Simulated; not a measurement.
# P18Y18, PBE: a self-consistent calculation at fixed positions

Program: an electronic-structure code (development build), plane waves with its own PAW datasets. The cell is a slab in vacuum. It was generated, and needn't be a real material.

## Input

Lengths are in Å, energies in eV and positions fractional. Keys for the starting density, mixing and convergence are left out.

```yaml
crystal:
  lattice:
    - [3.93838, 0.0, 0.0]
    - [1.936615, 3.470609, 0.0]
    - [0.0, 0.0, 69.897274]
  atoms:
    - { symbol: P, position: [0.234487, 0.240851, 0.033536] }
    - { symbol: P, position: [0.565925, 0.557996, 0.080008] }
    - { symbol: P, position: [0.895388, 0.870492, 0.125694] }
    - { symbol: P, position: [0.221196, 0.182569, 0.171392] }
    - { symbol: P, position: [0.562126, 0.51304, 0.216409] }
    - { symbol: P, position: [0.877872, 0.826412, 0.262895] }
    - { symbol: P, position: [0.209886, 0.149947, 0.307643] }
    - { symbol: P, position: [0.519771, 0.461314, 0.353462] }
    - { symbol: P, position: [0.845766, 0.801563, 0.398847] }
    - { symbol: P, position: [0.178822, 0.114865, 0.44445] }
    - { symbol: P, position: [0.493426, 0.440504, 0.490589] }
    - { symbol: P, position: [0.806325, 0.758889, 0.53544] }
    - { symbol: P, position: [0.128109, 0.095204, 0.581724] }
    - { symbol: P, position: [0.481909, 0.379262, 0.627997] }
    - { symbol: P, position: [0.781677, 0.71867, 0.67428] }
    - { symbol: P, position: [0.127574, 0.029791, 0.71854] }
    - { symbol: P, position: [0.424988, 0.348061, 0.764785] }
    - { symbol: P, position: [0.772301, 0.660984, 0.809473] }
    - { symbol: "Y", position: [0.595945, 0.559038, 0.010634] }
    - { symbol: "Y", position: [0.901593, 0.9056, 0.057168] }
    - { symbol: "Y", position: [0.212661, 0.234672, 0.102668] }
    - { symbol: "Y", position: [0.569118, 0.521216, 0.148407] }
    - { symbol: "Y", position: [0.866181, 0.860019, 0.194243] }
    - { symbol: "Y", position: [0.217252, 0.180085, 0.240137] }
    - { symbol: "Y", position: [0.532379, 0.502422, 0.285224] }
    - { symbol: "Y", position: [0.868625, 0.806016, 0.331417] }
    - { symbol: "Y", position: [0.202415, 0.127746, 0.377147] }
    - { symbol: "Y", position: [0.516594, 0.449254, 0.422407] }
    - { symbol: "Y", position: [0.842395, 0.772104, 0.468872] }
    - { symbol: "Y", position: [0.145101, 0.090585, 0.514309] }
    - { symbol: "Y", position: [0.483014, 0.401124, 0.559192] }
    - { symbol: "Y", position: [0.797477, 0.740641, 0.60505] }
    - { symbol: "Y", position: [0.128428, 0.059195, 0.650419] }
    - { symbol: "Y", position: [0.45235, 0.377823, 0.69551] }
    - { symbol: "Y", position: [0.779766, 0.696289, 0.741254] }
    - { symbol: "Y", position: [0.110468, 0.018062, 0.786451] }
kpoints:
  mp_grid: { grid: [5, 5, 1], shift: [0.5, 0.5, 0.0] }
magnetization:
  spin_polarized: false
scf:
  occupations: { method: gaussian, width: 0.0705 }
  lower_state_search: "off"
hamiltonian:
  pseudopotentials: { kind: paw }
  xc: pbe
basis:
  ecutwfc: 420
```

## Result

- Free energy: -82932.6574 eV per cell, -2303.6849 eV per atom (its zero depends on the PAW datasets)
- Energy extrapolated to zero smearing: -82932.6424 eV per cell
- Valence electrons: 288
- k-points at the start of the run: 13
- Spin: not polarised

Electrons near each atom are the smooth valence density's integral over a sphere (radii in Å: P 1.39, Y 1.40). The spheres may overlap, only waves up to 11 Å⁻¹ are summed, and the values aren't ionic charges.

| Atom | Electrons |
|---|---|
| P 1 | 4.65 |
| P 2 | 4.68 |
| P 3 | 4.68 |
| P 4 | 4.67 |
| P 5 | 4.68 |
| P 6 | 4.70 |
| P 7 | 4.66 |
| P 8 | 4.68 |
| P 9 | 4.70 |
| P 10 | 4.66 |
| P 11 | 4.69 |
| P 12 | 4.71 |
| P 13 | 4.68 |
| P 14 | 4.69 |
| P 15 | 4.70 |
| P 16 | 4.67 |
| P 17 | 4.67 |
| P 18 | 4.16 |
| Y 19 | 8.79 |
| Y 20 | 8.92 |
| Y 21 | 8.94 |
| Y 22 | 8.93 |
| Y 23 | 8.95 |
| Y 24 | 8.92 |
| Y 25 | 8.96 |
| Y 26 | 8.93 |
| Y 27 | 8.95 |
| Y 28 | 8.94 |
| Y 29 | 8.93 |
| Y 30 | 8.96 |
| Y 31 | 8.93 |
| Y 32 | 8.92 |
| Y 33 | 8.92 |
| Y 34 | 8.97 |
| Y 35 | 8.93 |
| Y 36 | 8.98 |

Long-wave Fourier components of the smooth valence density, as the integral over the cell of the density times exp(-iG·r), in electrons:

| h k l | d, Å | Re | Im |
|---|---|---|---|
| 0 0 1 | 69.897 | -49.6 | -32.7 |
| 0 0 2 | 34.949 | -19.4 | -46.4 |
| 0 0 3 | 23.299 | 7.34 | -35.9 |
| 0 0 4 | 17.474 | 15.6 | -15.0 |
| 0 0 5 | 13.979 | 6.71 | -0.90 |
| 0 0 6 | 11.649 | -3.52 | -1.82 |
| 0 0 7 | 9.985 | -6.11 | -8.15 |
| 0 0 8 | 8.737 | 0.94 | -13.9 |
| 0 0 9 | 7.766 | 6.45 | -8.57 |
| 0 0 10 | 6.990 | 7.11 | -1.31 |
| 0 0 11 | 6.354 | 1.04 | 0.63 |
| 0 0 12 | 5.825 | -2.34 | -4.19 |
| 0 0 13 | 5.377 | 0.23 | -7.39 |
| 0 0 14 | 4.993 | 4.71 | -5.19 |

This state isn't known to be the ground state.
